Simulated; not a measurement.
# Ag4O4Ni2, r2SCAN +U: a self-consistent calculation at fixed positions

Program: an electronic-structure code (development build), plane waves with its own PAW datasets. The cell matches entry 1528977 of the Crystallography Open Database, at 1.010 times its volume per atom.

## Input

Lengths are in Å, energies in eV and positions fractional. Keys for the starting density, mixing and convergence are left out.

```yaml
crystal:
  lattice:
    - [0.0, 1.68846361, 16.11424674]
    - [2.92450181, 0.0, 0.0]
    - [0.0, -1.68846361, 8.05712337]
  atoms:
    - { symbol: Ag, position: [0.2137, 0.0, 0.2137] }
    - { symbol: Ag, position: [0.7137, 0.5, 0.2137] }
    - { symbol: Ag, position: [0.2863, 0.5, 0.7863] }
    - { symbol: Ag, position: [0.7863, 0.0, 0.7863] }
    - { symbol: O, position: [0.3762, 0.0, 0.3762] }
    - { symbol: O, position: [0.8762, 0.5, 0.3762] }
    - { symbol: O, position: [0.1238, 0.5, 0.6238] }
    - { symbol: O, position: [0.6238, 0.0, 0.6238] }
    - { symbol: Ni, position: [0.0, 0.0, 0.0] }
    - { symbol: Ni, position: [0.5, 0.5, 0.0] }
kpoints:
  mp_grid: { grid: [4, 6, 7], shift: [0.5, 0.5, 0.0] }
magnetization:
  spin_polarized: true
scf:
  occupations: { method: gaussian, width: 0.0246 }
hamiltonian:
  pseudopotentials: { kind: paw }
  xc: r2scan
  hubbard: { projectors: atomic, sites: [{ species: Ni, l: d, u_eff: 5.65 }] }
basis:
  ecutwfc: 500
```

## Result

- Free energy: -44372.8795 eV per cell, -4437.2880 eV per atom (its zero depends on the PAW datasets)
- Energy extrapolated to zero smearing: -44372.8791 eV per cell
- Valence electrons: 136
- k-points at the start of the run: 42
- Spin: collinear
- Total spin moment of the cell: about 2.5 μB

Electrons near each atom are the smooth valence density's integral over a sphere (radii in Å: Ag 1.40, O 0.95, Ni 1.38). The spheres may overlap, only waves up to 11 Å⁻¹ are summed, and the values aren't ionic charges. The spin moments are the program's own, from other spheres that don't overlap.

| Atom | Electrons | Spin moment, μB |
|---|---|---|
| Ag 1 | 18.03 | 0.00 |
| Ag 2 | 18.03 | 0.00 |
| Ag 3 | 18.03 | 0.00 |
| Ag 4 | 18.03 | 0.00 |
| O 5 | 5.66 | -0.17 |
| O 6 | 5.66 | -0.17 |
| O 7 | 5.66 | -0.17 |
| O 8 | 5.66 | -0.17 |
| Ni 9 | 18.14 | 1.48 |
| Ni 10 | 18.14 | 1.48 |

Long-wave Fourier components of the smooth valence density, as its integral over the cell times exp(-iG·r), in electrons:

| h k l | d, Å | Re | Im |
|---|---|---|---|
| 2 0 1 | 8.057 | 5.21 | 0.00 |
| 4 0 2 | 4.029 | 17.4 | 0.00 |
| 6 0 3 | 2.686 | 53.8 | 0.00 |
| 0 0 1 | 2.519 | 23.3 | 0.00 |
| 1 1 0 | 2.519 | 23.3 | 0.00 |
| 1 -1 0 | 2.519 | 23.3 | 0.00 |
| 2 0 0 | 2.479 | -14.1 | 0.00 |
| 1 1 1 | 2.479 | -14.1 | 0.00 |
| 1 -1 1 | 2.479 | -14.1 | 0.00 |
| 2 0 2 | 2.336 | 33.7 | 0.00 |
| 3 1 1 | 2.336 | 33.6 | 0.00 |
| 3 -1 1 | 2.336 | 33.6 | 0.00 |
| 4 0 1 | 2.244 | 68.3 | 0.00 |
| 3 1 2 | 2.244 | 68.4 | 0.00 |

This state isn't known to be the ground state.
